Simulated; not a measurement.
# TeZn, a composed functional: a self-consistent calculation at fixed positions

Program: an electronic-structure code (development build), plane waves with its own PAW datasets. The cell is a known structure type with other elements put in, then strained and with its atoms displaced. It was generated, and needn't be a real material.

## Input

Lengths are in Å, energies in eV and positions fractional. Keys for the starting density, mixing and convergence are left out.

```yaml
crystal:
  lattice:
    - [0.00993, 2.918524, 2.974944]
    - [3.069111, -0.036215, 3.021089]
    - [3.070834, 2.966391, -0.037938]
  atoms:
    - { symbol: Te, position: [0.259105, 0.255546, 0.240921] }
    - { symbol: Zn, position: [0.997251, 0.00163, 0.008651] }
kpoints:
  mp_grid: { grid: [5, 5, 5], shift: [0.0, 0.5, 0.0] }
magnetization:
  spin_polarized: false
scf:
  occupations: { method: fermi_dirac }
  lower_state_search: "off"
hamiltonian:
  pseudopotentials: { kind: paw }
  xc: { exchange: r2scan, correlation: pbesol }
basis:
  ecutwfc: 500
```

## Result

- Free energy: -10336.1421 eV per cell, -5168.0711 eV per atom (its zero depends on the PAW datasets)
- Energy extrapolated to zero smearing: -10336.1421 eV per cell
- Valence electrons: 28
- k-points at the start of the run: 63
- Spin: not polarised

Electrons near each atom are the smooth valence density's integral over a sphere (radii in Å: Te 1.40, Zn 1.40). The spheres may overlap, only waves up to 11 Å⁻¹ are summed, and the values aren't ionic charges.

| Atom | Electrons |
|---|---|
| Te 1 | 14.32 |
| Zn 2 | 11.31 |

Long-wave Fourier components of the smooth valence density, as the integral over the cell of the density times exp(-iG·r), in electrons:

| h k l | d, Å | Re | Im |
|---|---|---|---|
| 0 0 1 | 3.514 | 9.71 | -11.2 |
| 0 1 0 | 3.511 | 8.73 | -10.8 |
| 1 1 1 | 3.454 | 9.40 | 10.1 |
| 1 0 0 | 3.438 | 8.42 | -10.3 |
| 0 1 1 | 3.065 | -1.09 | -0.77 |
| 1 1 0 | 3.016 | -0.96 | 0.93 |
| 1 0 1 | 2.960 | -0.93 | -0.31 |
| 1 2 1 | 2.153 | 13.3 | -0.85 |
| 1 0 -1 | 2.147 | 13.2 | -0.24 |
| 0 1 -1 | 2.143 | 13.3 | -0.29 |
| 1 1 2 | 2.133 | 13.2 | -0.56 |
| 1 -1 0 | 2.125 | 13.2 | 0.05 |
| 2 1 1 | 2.083 | 12.9 | -0.77 |
| 0 1 2 | 1.845 | 5.48 | 4.53 |

This state isn't known to be the ground state.
